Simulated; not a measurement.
# Si4La4, HSE06: a self-consistent calculation at fixed positions

Program: an electronic-structure code (development build), plane waves with its own PAW datasets. The cell is a known structure type with other elements put in, at an estimated volume. It was generated, and needn't be a real material.

## Input

Lengths are in Å, energies in eV and positions fractional. Keys for the starting density, mixing and convergence are left out.

```yaml
crystal:
  lattice:
    - [4.427223, 0.0, 0.0]
    - [2.213611, -6.684048, 0.0]
    - [0.0, 0.0, -6.550037]
  atoms:
    - { symbol: Si, position: [0.40206, 0.19588, 0.44428] }
    - { symbol: Si, position: [0.59794, 0.80412, 0.94428] }
    - { symbol: Si, position: [0.59794, 0.80412, 0.55572] }
    - { symbol: Si, position: [0.40206, 0.19588, 0.05572] }
    - { symbol: La, position: [0.04827, 0.90346, 0.25] }
    - { symbol: La, position: [0.95173, 0.09654, 0.75] }
    - { symbol: La, position: [0.22565, 0.5487, 0.75] }
    - { symbol: La, position: [0.77435, 0.4513, 0.25] }
kpoints:
  mp_grid: { grid: [3, 2, 2], shift: [0, 0, 0] }
magnetization:
  spin_polarized: false
scf:
  occupations: { method: fermi_dirac }
hamiltonian:
  pseudopotentials: { kind: paw }
  xc: hse06
basis:
  ecutwfc: 420
```

## Result

The hybrid ran on the mesh above. Its free energy and density were then corrected to a 4×3×3 mesh, by adding the change that a PBE run showed between the two meshes.

- Free energy: -27569.7034 eV per cell, -3446.2129 eV per atom (its zero depends on the PAW datasets)
- Valence electrons: 60
- k-points at the start of the run: 8
- Spin: not polarised

Electrons near each atom are the smooth valence density's integral over a sphere (radii in Å: Si 1.40, La 1.40). The spheres may overlap, only waves up to 11 Å⁻¹ are summed, and the values aren't ionic charges.

| Atom | Electrons |
|---|---|
| Si 1 | 3.37 |
| Si 2 | 3.37 |
| Si 3 | 3.37 |
| Si 4 | 3.37 |
| La 5 | 8.28 |
| La 6 | 8.28 |
| La 7 | 8.25 |
| La 8 | 8.25 |

Long-wave Fourier components of the smooth valence density, as its integral over the cell times exp(-iG·r), in electrons:

| h k l | d, Å | Re | Im |
|---|---|---|---|
| 0 1 0 | 6.684 | 1.93 | 0.00 |
| 0 1 1 | 4.678 | 0.50 | 0.00 |
| 0 1 -1 | 4.678 | -0.50 | 0.00 |
| 1 0 0 | 4.203 | 6.89 | 0.00 |
| 1 1 0 | 4.203 | 6.89 | 0.00 |
| 1 0 1 | 3.537 | 5.88 | 0.00 |
| 1 0 -1 | 3.537 | -5.88 | 0.00 |
| 1 1 1 | 3.537 | -5.88 | 0.00 |
| 1 1 -1 | 3.537 | 5.88 | 0.00 |
| 0 2 0 | 3.342 | 6.26 | 0.00 |
| 0 0 2 | 3.275 | -13.7 | 0.00 |
| 1 2 0 | 3.141 | 2.99 | 0.00 |
| 1 -1 0 | 3.141 | 2.99 | 0.00 |
| 0 2 1 | 2.977 | 11.1 | 0.00 |

This state isn't known to be the ground state.
